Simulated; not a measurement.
# MgN4Be2Si2C2, a composed functional: a self-consistent calculation at fixed positions

Program: an electronic-structure code (development build), plane waves with its own PAW datasets. The cell is a stack of two films. It was generated, and needn't be a real material.

## Input

Lengths are in Å, energies in eV and positions fractional. Keys for the starting density, mixing and convergence are left out.

```yaml
crystal:
  lattice:
    - [2.962093, -0.016861, 0.010583]
    - [1.466442, 2.551146, 0.00295]
    - [0.038351, -0.009799, 10.827723]
  atoms:
    - { symbol: Mg, position: [0.718558, 0.499582, 0.385203] }
    - { symbol: "N", position: [0.096395, 0.795732, 0.058841] }
    - { symbol: "N", position: [0.412235, 0.148052, 0.25799] }
    - { symbol: Be, position: [0.073132, 0.781002, 0.209524] }
    - { symbol: Be, position: [0.423285, 0.135216, 0.108264] }
    - { symbol: "N", position: [0.202571, 0.153786, 0.675976] }
    - { symbol: "N", position: [0.56106, 0.455517, 0.918366] }
    - { symbol: Si, position: [0.904773, 0.826747, 0.61696] }
    - { symbol: Si, position: [0.20857, 0.126755, 0.853844] }
    - { symbol: C, position: [0.589643, 0.435776, 0.558614] }
    - { symbol: C, position: [0.932055, 0.781917, 0.796793] }
kpoints:
  mp_grid: { grid: [7, 7, 2], shift: [0.0, 0.5, 0.5] }
magnetization:
  spin_polarized: false
scf:
  occupations: { method: fermi_dirac, width: 0.0777 }
  lower_state_search: "off"
hamiltonian:
  pseudopotentials: { kind: paw }
  xc: { exchange: rpbe, correlation: pbe }
basis:
  ecutwfc: 420
```

## Result

- Free energy: -5426.8056 eV per cell, -493.3460 eV per atom (its zero depends on the PAW datasets)
- Energy extrapolated to zero smearing: -5426.7844 eV per cell
- Valence electrons: 50
- k-points at the start of the run: 49
- Spin: not polarised

Electrons near each atom are the smooth valence density's integral over a sphere (radii in Å: Mg 1.40, N 1.02, Be 1.31, Si 1.40, C 1.06). The spheres may overlap, only waves up to 11 Å⁻¹ are summed, and the values aren't ionic charges.

| Atom | Electrons |
|---|---|
| Mg 1 | 9.68 |
| N 2 | 5.03 |
| N 3 | 5.18 |
| Be 4 | 3.96 |
| Be 5 | 3.87 |
| N 6 | 5.25 |
| N 7 | 5.03 |
| Si 8 | 6.47 |
| Si 9 | 6.28 |
| C 10 | 4.36 |
| C 11 | 4.36 |

Long-wave Fourier components of the smooth valence density, as its integral over the cell times exp(-iG·r), in electrons:

| h k l | d, Å | Re | Im |
|---|---|---|---|
| 0 0 1 | 10.828 | -1.96 | 1.18 |
| 0 0 2 | 5.414 | -1.93 | 3.68 |
| 0 0 3 | 3.609 | 5.30 | -0.27 |
| 0 0 4 | 2.707 | -5.99 | -1.22 |
| 1 0 0 | 2.576 | -2.45 | 2.91 |
| 0 1 0 | 2.559 | -5.49 | -1.45 |
| 1 1 0 | 2.551 | 2.99 | -3.90 |
| 1 0 1 | 2.510 | 5.21 | -2.17 |
| 1 0 -1 | 2.502 | -0.32 | -9.09 |
| 0 1 -1 | 2.492 | 4.84 | 1.27 |
| 0 1 1 | 2.490 | 4.24 | 6.08 |
| 1 1 1 | 2.486 | 0.47 | 8.34 |
| 1 1 -1 | 2.480 | 3.83 | 6.56 |
| 1 0 2 | 2.333 | -9.91 | -0.32 |

This state isn't known to be the ground state.
